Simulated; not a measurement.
# Cd2H4O4, a composed functional: a self-consistent calculation at fixed positions

Program: an electronic-structure code (development build), plane waves with its own PAW datasets. The cell is strained, with displaced atoms. It was generated, and needn't be a real material.

## Input

Lengths are in Å, energies in eV and positions fractional. Keys for the starting density, mixing and convergence are left out.

```yaml
crystal:
  lattice:
    - [-0.002594, 0.036991, 3.365856]
    - [5.797025, 0.285264, 0.149518]
    - [3.154654, 5.216858, 1.820085]
  atoms:
    - { symbol: Cd, position: [0.84614, 0.835036, 0.309046] }
    - { symbol: Cd, position: [0.120492, 0.15624, 0.684499] }
    - { symbol: H, position: [0.137548, 0.662392, 0.709873] }
    - { symbol: H, position: [0.879772, 0.346501, 0.312611] }
    - { symbol: H, position: [0.835958, 0.495078, 0.996397] }
    - { symbol: O, position: [0.509495, 0.090066, 0.003614] }
    - { symbol: O, position: [0.182196, 0.58279, 0.563872] }
    - { symbol: O, position: [0.797394, 0.162416, 0.439672] }
    - { symbol: H, position: [0.252047, 0.655748, 0.997766] }
    - { symbol: O, position: [0.949259, 0.663018, 0.001747] }
kpoints:
  mp_grid: { grid: [4, 2, 2], shift: [0, 0, 0] }
magnetization:
  spin_polarized: false
scf:
  occupations: { method: methfessel_paxton, width: 0.0308 }
hamiltonian:
  pseudopotentials: { kind: paw }
  xc: { exchange: pbesol, correlation: pbesol, exx: { coeff: 0.116 } }
basis:
  ecutwfc: 420
```

## Result

The hybrid ran on the mesh above. Its free energy and density were then corrected to a 6×4×4 mesh, by adding the change that a PBEsol run showed between the two meshes.

- Free energy: -18695.7983 eV per cell, -1869.5798 eV per atom (its zero depends on the PAW datasets)
- Valence electrons: 68
- k-points at the start of the run: 12
- Spin: not polarised

Electrons near each atom are the smooth valence density's integral over a sphere (radii in Å: Cd 1.40, H 0.66, O 0.95). The spheres may overlap, only waves up to 11 Å⁻¹ are summed, and the values aren't ionic charges.

| Atom | Electrons |
|---|---|
| Cd 1 | 18.77 |
| Cd 2 | 18.82 |
| H 3 | 0.64 |
| H 4 | 1.27 |
| H 5 | 0.79 |
| O 6 | 5.52 |
| O 7 | 5.68 |
| O 8 | 5.89 |
| H 9 | 0.93 |
| O 10 | 5.89 |

Long-wave Fourier components of the smooth valence density, as its integral over the cell times exp(-iG·r), in electrons:

| h k l | d, Å | Re | Im |
|---|---|---|---|
| 0 1 1 | 5.240 | 18.7 | 1.96 |
| 0 0 1 | 5.036 | -11.2 | -0.30 |
| 0 1 0 | 4.808 | 16.1 | 0.60 |
| 1 0 1 | 3.211 | 13.4 | 3.21 |
| 1 0 0 | 3.171 | 22.0 | 3.78 |
| 0 1 2 | 3.037 | -21.3 | 2.91 |
| 1 1 1 | 2.937 | 12.6 | 3.18 |
| 0 2 1 | 2.888 | 27.0 | 2.53 |
| 1 -1 0 | 2.878 | 12.9 | 1.31 |
| 0 1 -1 | 2.784 | -20.1 | 5.40 |
| 0 2 2 | 2.620 | -8.32 | -16.3 |
| 1 1 2 | 2.617 | -11.6 | 9.12 |
| 1 -1 -1 | 2.534 | -5.30 | -10.9 |
| 0 0 2 | 2.518 | -3.24 | -0.87 |

This state isn't known to be the ground state.
